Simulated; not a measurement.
# HfRb2F6, BLYP: a self-consistent calculation at fixed positions

Program: an electronic-structure code (development build), plane waves with its own PAW datasets. The cell is a known structure type with other elements put in, at an estimated volume. It was generated, and needn't be a real material.

## Input

Lengths are in Å, energies in eV and positions fractional. Keys for the starting density, mixing and convergence are left out.

```yaml
crystal:
  lattice:
    - [3.185409, 5.517288, 0.0]
    - [-3.185409, 5.517288, 0.0]
    - [0.0, 0.0, 4.984991]
  atoms:
    - { symbol: Hf, position: [0.0, 0.0, 0.0] }
    - { symbol: Rb, position: [0.3333, 0.3334, 0.692] }
    - { symbol: Rb, position: [0.6667, 0.6666, 0.308] }
    - { symbol: F, position: [0.16, 0.68, 0.198] }
    - { symbol: F, position: [0.16, 0.16, 0.198] }
    - { symbol: F, position: [0.68, 0.16, 0.198] }
    - { symbol: F, position: [0.84, 0.32, 0.802] }
    - { symbol: F, position: [0.32, 0.84, 0.802] }
    - { symbol: F, position: [0.84, 0.84, 0.802] }
kpoints:
  mp_grid: { grid: [3, 3, 4], shift: [0.0, 0.0, 0.0] }
magnetization:
  spin_polarized: false
scf:
  occupations: { method: fermi_dirac }
  lower_state_search: "off"
hamiltonian:
  pseudopotentials: { kind: paw }
  xc: blyp
basis:
  ecutwfc: 420
```

## Result

- Free energy: -27183.9918 eV per cell, -3020.4435 eV per atom (its zero depends on the PAW datasets)
- Energy extrapolated to zero smearing: -27183.9918 eV per cell
- Valence electrons: 86
- k-points at the start of the run: 14
- Spin: not polarised

Electrons near each atom are the smooth valence density's integral over a sphere (radii in Å: Hf 1.40, Rb 1.40, F 0.96). The spheres may overlap, only waves up to 11 Å⁻¹ are summed, and the values aren't ionic charges.

| Atom | Electrons |
|---|---|
| Hf 1 | 24.41 |
| Rb 2 | 7.43 |
| Rb 3 | 7.43 |
| F 4 | 6.73 |
| F 5 | 6.72 |
| F 6 | 6.72 |
| F 7 | 6.73 |
| F 8 | 6.72 |
| F 9 | 6.72 |

Long-wave Fourier components of the smooth valence density, as its integral over the cell times exp(-iG·r), in electrons:

| h k l | d, Å | Re | Im |
|---|---|---|---|
| 0 1 0 | 5.517 | 24.0 | 0.00 |
| 1 0 0 | 5.517 | 24.0 | 0.00 |
| 1 1 0 | 5.517 | 24.0 | 0.00 |
| 0 0 1 | 4.985 | 29.6 | 0.00 |
| 0 1 1 | 3.699 | 23.1 | 0.00 |
| 0 1 -1 | 3.699 | 24.3 | 0.00 |
| 1 0 1 | 3.699 | 23.1 | 0.00 |
| 1 0 -1 | 3.699 | 24.3 | 0.00 |
| 1 1 1 | 3.699 | 24.3 | 0.00 |
| 1 1 -1 | 3.699 | 23.1 | 0.00 |
| 1 2 0 | 3.185 | 15.6 | 0.00 |
| 1 -1 0 | 3.185 | 15.6 | 0.00 |
| 2 1 0 | 3.185 | 15.6 | 0.00 |
| 0 2 0 | 2.759 | -3.09 | 0.00 |

This state isn't known to be the ground state.
